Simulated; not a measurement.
# CoN6C6H3, PBE: a self-consistent calculation at fixed positions

Program: an electronic-structure code (development build), plane waves with its own PAW datasets. The cell is disordered. It was generated, and needn't be a real material.

## Input

Lengths are in Å, energies in eV and positions fractional. Keys for the starting density, mixing and convergence are left out.

```yaml
crystal:
  lattice:
    - [5.375374, -0.531659, -0.148973]
    - [0.66984, 6.333656, -0.895467]
    - [0.388295, 0.447693, 6.244464]
  atoms:
    - { symbol: Co, position: [0.983468, 0.092705, 0.999044] }
    - { symbol: "N", position: [0.312588, 0.149488, 0.348239] }
    - { symbol: "N", position: [0.677393, 0.547843, 0.471179] }
    - { symbol: "N", position: [0.657388, 0.333754, 0.764285] }
    - { symbol: "N", position: [0.11671, 0.676194, 0.879867] }
    - { symbol: "N", position: [0.617055, 0.875518, 0.318957] }
    - { symbol: "N", position: [0.548795, 0.716495, 0.806178] }
    - { symbol: C, position: [0.873048, 0.18863, 0.445885] }
    - { symbol: C, position: [0.916976, 0.847393, 0.598567] }
    - { symbol: C, position: [0.768058, 0.56439, 0.093245] }
    - { symbol: C, position: [0.191415, 0.350016, 0.675666] }
    - { symbol: C, position: [0.113085, 0.556818, 0.36108] }
    - { symbol: C, position: [0.351229, 0.413297, 0.043247] }
    - { symbol: H, position: [0.422517, 0.98276, 0.070782] }
    - { symbol: H, position: [0.567255, 0.035342, 0.833709] }
    - { symbol: H, position: [0.616395, 0.310392, 0.245167] }
kpoints:
  mp_grid: { grid: [4, 3, 3], shift: [0.0, 0.0, 0.5] }
magnetization:
  spin_polarized: false
scf:
  occupations: { method: fermi_dirac }
  lower_state_search: "off"
hamiltonian:
  pseudopotentials: { kind: paw }
  xc: pbe
basis:
  ecutwfc: 420
```

## Result

- Free energy: -8916.6404 eV per cell, -557.2900 eV per atom (its zero depends on the PAW datasets)
- Energy extrapolated to zero smearing: -8916.3701 eV per cell
- Valence electrons: 74
- k-points at the start of the run: 19
- Spin: not polarised

Electrons near each atom are the smooth valence density's integral over a sphere (radii in Å: Co 1.39, N 1.02, C 1.06, H 0.66). The spheres may overlap, only waves up to 11 Å⁻¹ are summed, and the values aren't ionic charges.

| Atom | Electrons |
|---|---|
| Co 1 | 15.63 |
| N 2 | 4.11 |
| N 3 | 4.08 |
| N 4 | 4.11 |
| N 5 | 4.11 |
| N 6 | 4.09 |
| N 7 | 4.06 |
| C 8 | 2.88 |
| C 9 | 2.85 |
| C 10 | 2.86 |
| C 11 | 2.86 |
| C 12 | 2.84 |
| C 13 | 2.89 |
| H 14 | 0.40 |
| H 15 | 0.42 |
| H 16 | 0.41 |

Long-wave Fourier components of the smooth valence density, as the integral over the cell of the density times exp(-iG·r), in electrons:

| h k l | d, Å | Re | Im |
|---|---|---|---|
| 0 1 0 | 6.419 | 2.68 | -6.40 |
| 0 0 1 | 6.258 | 9.46 | 1.33 |
| 1 0 0 | 5.401 | 9.97 | 6.23 |
| 0 1 -1 | 4.627 | 10.2 | -0.23 |
| 0 1 1 | 4.348 | 5.71 | -8.19 |
| 1 1 0 | 4.158 | 7.13 | -5.80 |
| 1 0 1 | 4.146 | 9.93 | -1.69 |
| 1 -1 0 | 4.108 | 14.0 | 7.40 |
| 1 0 -1 | 4.034 | 11.4 | -3.96 |
| 1 -1 1 | 3.534 | 6.66 | 6.63 |
| 1 1 -1 | 3.494 | 15.7 | -11.0 |
| 1 1 1 | 3.433 | 11.5 | 4.71 |
| 1 -1 -1 | 3.342 | 7.00 | 7.64 |
| 0 2 0 | 3.209 | 1.89 | -12.9 |

This state isn't known to be the ground state. Spin polarisation was switched off, and a magnetic state may lie much lower.
